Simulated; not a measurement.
# SiLiGa, LDA with spin-orbit coupling: a self-consistent calculation at fixed positions

Program: an electronic-structure code (development build), plane waves with its own PAW datasets. The cell is strained, with displaced atoms. It was generated, and needn't be a real material.

## Input

Lengths are in Å, energies in eV and positions fractional. Keys for the starting density, mixing and convergence are left out.

```yaml
crystal:
  lattice:
    - [-0.036133, 3.064518, 3.089804]
    - [2.917761, -0.005021, 3.058692]
    - [2.947867, 3.063511, -0.035126]
  atoms:
    - { symbol: Si, position: [0.487713, 0.52519, 0.400018] }
    - { symbol: Li, position: [0.991233, 0.975912, 0.03902] }
    - { symbol: Ga, position: [0.28987, 0.203631, 0.194258] }
kpoints:
  mp_grid: { grid: [5, 5, 5], shift: [0.5, 0.5, 0.0] }
magnetization:
  noncollinear: true
  spin_orbit: true
scf:
  occupations: { method: methfessel_paxton, width: 0.2142 }
hamiltonian:
  pseudopotentials: { kind: paw_fr }
  xc: lda
basis:
  ecutwfc: 420
```

## Result

- Free energy: -4517.3915 eV per cell, -1505.7972 eV per atom (its zero depends on the PAW datasets)
- Energy extrapolated to zero smearing: -4517.3924 eV per cell
- Valence electrons: 20
- k-points at the start of the run: 63
- Spin: spinor wavefunctions, with every site's spin moment under 0.01 μB

Electrons near each atom are the smooth valence density's integral over a sphere (radii in Å: Si 1.40, Li 1.40, Ga 1.40). The spheres may overlap, only waves up to 11 Å⁻¹ are summed, and the values aren't ionic charges.

| Atom | Electrons |
|---|---|
| Si 1 | 3.16 |
| Li 2 | 2.82 |
| Ga 3 | 12.17 |

Long-wave Fourier components of the smooth valence density, as the integral over the cell of the density times exp(-iG·r), in electrons:

| h k l | d, Å | Re | Im |
|---|---|---|---|
| 1 0 0 | 3.531 | -2.02 | -9.55 |
| 0 0 1 | 3.529 | 4.08 | -10.7 |
| 0 1 0 | 3.482 | 3.22 | -8.86 |
| 1 1 1 | 3.474 | -3.09 | 8.14 |
| 1 1 0 | 3.091 | -6.26 | -0.08 |
| 1 0 1 | 3.067 | -6.49 | -0.59 |
| 0 1 1 | 2.950 | -4.54 | -5.15 |
| 0 1 -1 | 2.179 | 8.91 | 0.08 |
| 2 1 1 | 2.176 | 8.94 | 1.14 |
| 1 0 -1 | 2.158 | 7.70 | -3.79 |
| 1 -1 0 | 2.128 | 7.78 | -3.87 |
| 1 1 2 | 2.124 | 6.84 | 4.53 |
| 1 2 1 | 2.111 | 7.10 | 4.70 |
| 1 1 -1 | 1.866 | -0.60 | -5.58 |

This state isn't known to be the ground state.
